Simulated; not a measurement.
# Ir2LiO6Ag3, a composed functional: a self-consistent calculation at fixed positions

Program: an electronic-structure code (development build), plane waves with its own PAW datasets. The cell is strained, with displaced atoms. It was generated, and needn't be a real material.

## Input

Lengths are in Å, energies in eV and positions fractional. Keys for the starting density, mixing and convergence are left out.

```yaml
crystal:
  lattice:
    - [2.6309, 4.367899, 0.070358]
    - [2.70541, -4.41095, 0.042314]
    - [1.683265, -0.033806, -6.022549]
  atoms:
    - { symbol: Ir, position: [0.347028, 0.674342, 0.007545] }
    - { symbol: Ir, position: [0.650484, 0.313804, 0.020013] }
    - { symbol: Li, position: [0.03409, 0.019373, 0.001662] }
    - { symbol: O, position: [0.40148, 0.403022, 0.835185] }
    - { symbol: O, position: [0.610266, 0.640179, 0.181295] }
    - { symbol: O, position: [0.647578, 0.99426, 0.861899] }
    - { symbol: O, position: [0.945674, 0.292558, 0.183872] }
    - { symbol: O, position: [0.27356, 0.938199, 0.143752] }
    - { symbol: O, position: [0.050694, 0.718407, 0.845491] }
    - { symbol: Ag, position: [0.821095, 0.163994, 0.525261] }
    - { symbol: Ag, position: [0.144655, 0.807624, 0.508064] }
    - { symbol: Ag, position: [0.471652, 0.51267, 0.508694] }
kpoints:
  mp_grid: { grid: [4, 4, 3], shift: [0.5, 0.0, 0.0] }
magnetization:
  spin_polarized: false
scf:
  occupations: { method: fermi_dirac }
  lower_state_search: "off"
hamiltonian:
  pseudopotentials: { kind: paw }
  xc: { exchange: rpbe, correlation: lda }
basis:
  ecutwfc: 420
```

## Result

- Free energy: -50692.7396 eV per cell, -4224.3950 eV per atom (its zero depends on the PAW datasets)
- Energy extrapolated to zero smearing: -50692.6277 eV per cell
- Valence electrons: 130
- k-points at the start of the run: 24
- Spin: not polarised

Electrons near each atom are the smooth valence density's integral over a sphere (radii in Å: Ir 1.40, Li 1.40, O 0.95, Ag 1.40). The spheres may overlap, only waves up to 11 Å⁻¹ are summed, and the values aren't ionic charges.

| Atom | Electrons |
|---|---|
| Ir 1 | 17.57 |
| Ir 2 | 16.44 |
| Li 3 | 4.10 |
| O 4 | 5.85 |
| O 5 | 5.81 |
| O 6 | 6.02 |
| O 7 | 5.77 |
| O 8 | 5.90 |
| O 9 | 5.76 |
| Ag 10 | 18.19 |
| Ag 11 | 18.16 |
| Ag 12 | 18.37 |

Long-wave Fourier components of the smooth valence density, as its integral over the cell times exp(-iG·r), in electrons:

| h k l | d, Å | Re | Im |
|---|---|---|---|
| 0 0 1 | 6.057 | -1.34 | 1.00 |
| 0 1 0 | 4.482 | -10.7 | 5.05 |
| 1 0 0 | 4.427 | -13.9 | -2.16 |
| 1 -1 0 | 4.389 | -12.8 | 4.26 |
| 0 1 1 | 4.053 | -5.43 | 0.56 |
| 1 0 1 | 3.995 | -13.5 | -0.62 |
| 1 -1 -1 | 3.566 | -8.38 | -3.81 |
| 1 -1 1 | 3.542 | -9.42 | -3.08 |
| 0 1 -1 | 3.276 | -2.93 | -1.86 |
| 1 0 -1 | 3.263 | -13.0 | -0.04 |
| 0 0 2 | 3.028 | 47.3 | -8.67 |
| 0 1 2 | 2.811 | -8.96 | 1.46 |
| 1 0 2 | 2.786 | -5.48 | -3.49 |
| 1 1 1 | 2.624 | -34.5 | -4.76 |

This state isn't known to be the ground state.
